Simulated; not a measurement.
# CaAuBi, PBE0: a self-consistent calculation at fixed positions

Program: an electronic-structure code (development build), plane waves with its own PAW datasets. The cell matches entry 1510599 of the Crystallography Open Database, at 0.999 times its volume per atom.

## Input

Lengths are in Å, energies in eV and positions fractional. Keys for the starting density, mixing and convergence are left out.

```yaml
crystal:
  lattice:
    - [0.0, 3.424169, 3.424169]
    - [3.424169, 0.0, 3.424169]
    - [3.424169, 3.424169, 0.0]
  atoms:
    - { symbol: Ca, position: [0.0, 0.0, 0.0] }
    - { symbol: Au, position: [0.25, 0.25, 0.25] }
    - { symbol: Bi, position: [0.5, 0.5, 0.5] }
kpoints:
  mp_grid: { grid: [3, 3, 3], shift: [0, 0, 0] }
magnetization:
  spin_polarized: false
scf:
  occupations: { method: gaussian, width: 0.018 }
hamiltonian:
  pseudopotentials: { kind: paw }
  xc: pbe0
basis:
  ecutwfc: 420
```

## Result

The hybrid ran on the mesh above. Its free energy and density were then corrected to a 5×5×5 mesh, by adding the change that a PBE run showed between the two meshes.

- Free energy: -27366.6502 eV per cell, -9122.2167 eV per atom (its zero depends on the PAW datasets)
- Valence electrons: 44
- k-points at the start of the run: 4
- Spin: not polarised

Electrons near each atom are the smooth valence density's integral over a sphere (radii in Å: Ca 1.40, Au 1.40, Bi 1.40). The spheres may overlap, only waves up to 11 Å⁻¹ are summed, and the values aren't ionic charges.

| Atom | Electrons |
|---|---|
| Ca 1 | 8.45 |
| Au 2 | 17.94 |
| Bi 3 | 12.93 |

Long-wave Fourier components of the smooth valence density, as the integral over the cell of the density times exp(-iG·r), in electrons:

| h k l | d, Å | Re | Im |
|---|---|---|---|
| 0 0 1 | 3.954 | -3.35 | -14.3 |
| 0 1 0 | 3.954 | -3.35 | -14.3 |
| 1 0 0 | 3.954 | -3.35 | -14.3 |
| 1 1 1 | 3.954 | -3.35 | 14.3 |
| 0 1 1 | 3.424 | 2.17 | 0.00 |
| 1 0 1 | 3.424 | 2.17 | 0.00 |
| 1 1 0 | 3.424 | 2.17 | 0.00 |
| 0 1 -1 | 2.421 | 19.8 | 0.00 |
| 1 0 -1 | 2.421 | 19.8 | 0.00 |
| 1 1 2 | 2.421 | 19.8 | 0.00 |
| 1 -1 0 | 2.421 | 19.8 | 0.00 |
| 1 2 1 | 2.421 | 19.8 | 0.00 |
| 2 1 1 | 2.421 | 19.8 | 0.00 |
| 0 1 2 | 2.065 | -0.83 | 7.35 |

This state isn't known to be the ground state.
